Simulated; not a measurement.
# Li3Sb, BLYP: a self-consistent calculation at fixed positions

Program: an electronic-structure code (development build), plane waves with its own PAW datasets. The cell is strained, with displaced atoms. It was generated, and needn't be a real material.

## Input

Lengths are in Å, energies in eV and positions fractional. Keys for the starting density, mixing and convergence are left out.

```yaml
crystal:
  lattice:
    - [-0.140213, 3.43529, 3.45356]
    - [3.196997, 0.069698, 3.243649]
    - [3.131833, 3.160215, 0.134862]
  atoms:
    - { symbol: Li, position: [0.511135, 0.503889, 0.475048] }
    - { symbol: Li, position: [0.260758, 0.244802, 0.232042] }
    - { symbol: Li, position: [0.740677, 0.765143, 0.756736] }
    - { symbol: Sb, position: [0.99936, 0.992494, 0.004103] }
kpoints:
  mp_grid: { grid: [5, 5, 5], shift: [0.5, 0.5, 0.0] }
magnetization:
  spin_polarized: false
scf:
  occupations: { method: fermi_dirac, width: 0.0118 }
  lower_state_search: "off"
hamiltonian:
  pseudopotentials: { kind: paw }
  xc: blyp
basis:
  ecutwfc: 420
```

## Result

- Free energy: -7118.6469 eV per cell, -1779.6617 eV per atom (its zero depends on the PAW datasets)
- Energy extrapolated to zero smearing: -7118.6469 eV per cell
- Valence electrons: 24
- k-points at the start of the run: 63
- Spin: not polarised

Electrons near each atom are the smooth valence density's integral over a sphere (radii in Å: Li 1.40, Sb 1.40). The spheres may overlap, only waves up to 11 Å⁻¹ are summed, and the values aren't ionic charges.

| Atom | Electrons |
|---|---|
| Li 1 | 2.52 |
| Li 2 | 2.76 |
| Li 3 | 2.78 |
| Sb 4 | 13.29 |

Long-wave Fourier components of the smooth valence density, as its integral over the cell times exp(-iG·r), in electrons:

| h k l | d, Å | Re | Im |
|---|---|---|---|
| 1 0 0 | 4.002 | 8.70 | 0.20 |
| 1 1 1 | 3.779 | 8.28 | 0.14 |
| 0 1 0 | 3.677 | 8.68 | 0.54 |
| 0 0 1 | 3.578 | 8.58 | -0.58 |
| 1 1 0 | 3.267 | 7.56 | 0.45 |
| 1 0 1 | 3.245 | 7.54 | -0.16 |
| 0 1 1 | 3.229 | 7.52 | 0.45 |
| 2 1 1 | 2.432 | 12.2 | 0.18 |
| 1 -1 0 | 2.363 | 11.8 | -0.29 |
| 1 0 -1 | 2.318 | 11.6 | -0.29 |
| 1 2 1 | 2.276 | 11.4 | 0.44 |
| 1 1 2 | 2.222 | 11.1 | 0.45 |
| 0 1 -1 | 2.191 | 11.0 | -0.03 |
| 2 0 1 | 2.055 | 4.59 | -0.12 |

This state isn't known to be the ground state.
